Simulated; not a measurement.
# BaTiO3, a composed functional: a self-consistent calculation at fixed positions

Program: an electronic-structure code (development build), plane waves with its own PAW datasets. The cell matches entry 9014627 of the Crystallography Open Database, at 1.003 times its volume per atom.

## Input

Lengths are in Å, energies in eV and positions fractional. Keys for the starting density, mixing and convergence are left out.

```yaml
crystal:
  lattice:
    - [-3.98494326, 0.0, 0.0]
    - [0.0, -2.83859383, 2.84830442]
    - [0.0, 2.83859383, 2.84830442]
  atoms:
    - { symbol: Ba, position: [0.0, 0.0, 0.0] }
    - { symbol: Ti, position: [0.5, 0.5143, 0.5143], spin: 1.0 }
    - { symbol: O, position: [0.0, 0.489, 0.489] }
    - { symbol: O, position: [0.5, 0.99223, 0.50443] }
    - { symbol: O, position: [0.5, 0.50443, 0.99223] }
kpoints:
  mp_grid: { grid: [3, 3, 3], shift: [0, 0, 0] }
magnetization:
  spin_polarized: true
scf:
  occupations: { method: fermi_dirac }
hamiltonian:
  pseudopotentials: { kind: paw }
  xc: { exchange: pbe, correlation: pbe, exx: { coeff: 0.292 } }
basis:
  ecutwfc: 420
```

## Result

The hybrid ran on the mesh above. Its free energy and density were then corrected to a 5×5×5 mesh, by adding the change that a PBE run showed between the two meshes.

- Free energy: -10163.5628 eV per cell, -2032.7126 eV per atom (its zero depends on the PAW datasets)
- Valence electrons: 40
- k-points at the start of the run: 8
- Spin: collinear, with every site's spin moment under 0.01 μB

Electrons near each atom are the smooth valence density's integral over a sphere (radii in Å: Ba 1.40, Ti 1.40, O 0.95). The spheres may overlap, only waves up to 11 Å⁻¹ are summed, and the values aren't ionic charges.

| Atom | Electrons |
|---|---|
| Ba 1 | 7.42 |
| Ti 2 | 11.61 |
| O 3 | 5.76 |
| O 4 | 5.75 |
| O 5 | 5.75 |

Long-wave Fourier components of the smooth valence density, as its integral over the cell times exp(-iG·r), in electrons:

| h k l | d, Å | Re | Im |
|---|---|---|---|
| 0 0 1 | 4.021 | -8.44 | 0.83 |
| 0 1 0 | 4.021 | -8.44 | 0.83 |
| 1 0 0 | 3.985 | -8.46 | 0.00 |
| 0 1 1 | 2.848 | 5.31 | -0.83 |
| 0 1 -1 | 2.839 | 5.46 | 0.00 |
| 1 0 1 | 2.830 | 5.39 | -1.26 |
| 1 0 -1 | 2.830 | 5.39 | 1.26 |
| 1 1 0 | 2.830 | 5.39 | -1.26 |
| 1 -1 0 | 2.830 | 5.39 | 1.26 |
| 1 1 1 | 2.317 | 7.27 | 1.69 |
| 1 -1 -1 | 2.317 | 7.27 | -1.69 |
| 1 1 -1 | 2.312 | 7.16 | 0.00 |
| 1 -1 1 | 2.312 | 7.16 | 0.00 |
| 0 0 2 | 2.011 | 14.8 | -0.27 |

This state isn't known to be the ground state.
